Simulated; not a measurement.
# PdPtF6, PBEsol: a self-consistent calculation at fixed positions

Program: an electronic-structure code (development build), plane waves with its own PAW datasets. The cell is a slab in vacuum. It was generated, and needn't be a real material.

## Input

Lengths are in Å, energies in eV and positions fractional. Keys for the starting density, mixing and convergence are left out.

```yaml
crystal:
  lattice:
    - [5.018643, 0.0, 0.0]
    - [-2.533799, -4.391194, 0.0]
    - [0.0, 0.0, 20.75840333]
  atoms:
    - { symbol: Pd, position: [0.263303, 0.675253, 0.59052727] }
    - { symbol: Pt, position: [0.626104, 0.403321, 0.46405914] }
    - { symbol: F, position: [0.305741, 0.385031, 0.52605587] }
    - { symbol: F, position: [0.922352, 0.646901, 0.51187871] }
    - { symbol: F, position: [0.624763, 0.067351, 0.53372674] }
    - { symbol: F, position: [0.951447, 0.379409, 0.41427806] }
    - { symbol: F, position: [0.276132, 0.073857, 0.40947273] }
    - { symbol: F, position: [0.607487, 0.689391, 0.41955749] }
kpoints:
  mp_grid: { grid: [4, 4, 1], shift: [0.5, 0.0, 0.0] }
magnetization:
  spin_polarized: false
scf:
  occupations: { method: fermi_dirac }
  lower_state_search: "off"
hamiltonian:
  pseudopotentials: { kind: paw }
  xc: pbesol
efield:
  axis: 3
  dipole_correction: true
  amplitude: -0.015
basis:
  ecutwfc: 420
```

## Result

- Free energy: -24081.0638 eV per cell, -3010.1330 eV per atom (its zero depends on the PAW datasets)
- Energy extrapolated to zero smearing: -24080.8827 eV per cell
- Valence electrons: 78
- k-points at the start of the run: 8
- Spin: not polarised

Electrons near each atom are the smooth valence density's integral over a sphere (radii in Å: Pd 1.40, Pt 1.40, F 0.96). The spheres may overlap, only waves up to 11 Å⁻¹ are summed, and the values aren't ionic charges.

| Atom | Electrons |
|---|---|
| Pd 1 | 16.87 |
| Pt 2 | 17.97 |
| F 3 | 6.65 |
| F 4 | 6.87 |
| F 5 | 6.59 |
| F 6 | 6.56 |
| F 7 | 6.55 |
| F 8 | 6.72 |

Long-wave Fourier components of the smooth valence density, as the integral over the cell of the density times exp(-iG·r), in electrons:

| h k l | d, Å | Re | Im |
|---|---|---|---|
| 0 0 1 | 20.758 | -70.9 | -2.10 |
| 0 0 2 | 10.379 | 51.9 | 3.94 |
| 0 0 3 | 6.920 | -27.2 | -5.09 |
| 0 0 4 | 5.190 | 4.18 | 5.07 |
| 0 1 0 | 4.391 | -21.5 | 1.99 |
| 1 -1 0 | 4.368 | -9.65 | -6.83 |
| 1 0 0 | 4.347 | -11.7 | -3.62 |
| 0 1 1 | 4.296 | 11.4 | -1.06 |
| 0 1 -1 | 4.296 | 28.6 | -0.14 |
| 1 -1 1 | 4.274 | 0.03 | -0.63 |
| 1 -1 -1 | 4.274 | 15.6 | 15.6 |
| 1 0 1 | 4.255 | 20.1 | 1.81 |
| 1 0 -1 | 4.255 | 2.04 | 1.05 |
| 0 0 5 | 4.152 | 11.3 | -3.55 |

This state isn't known to be the ground state.
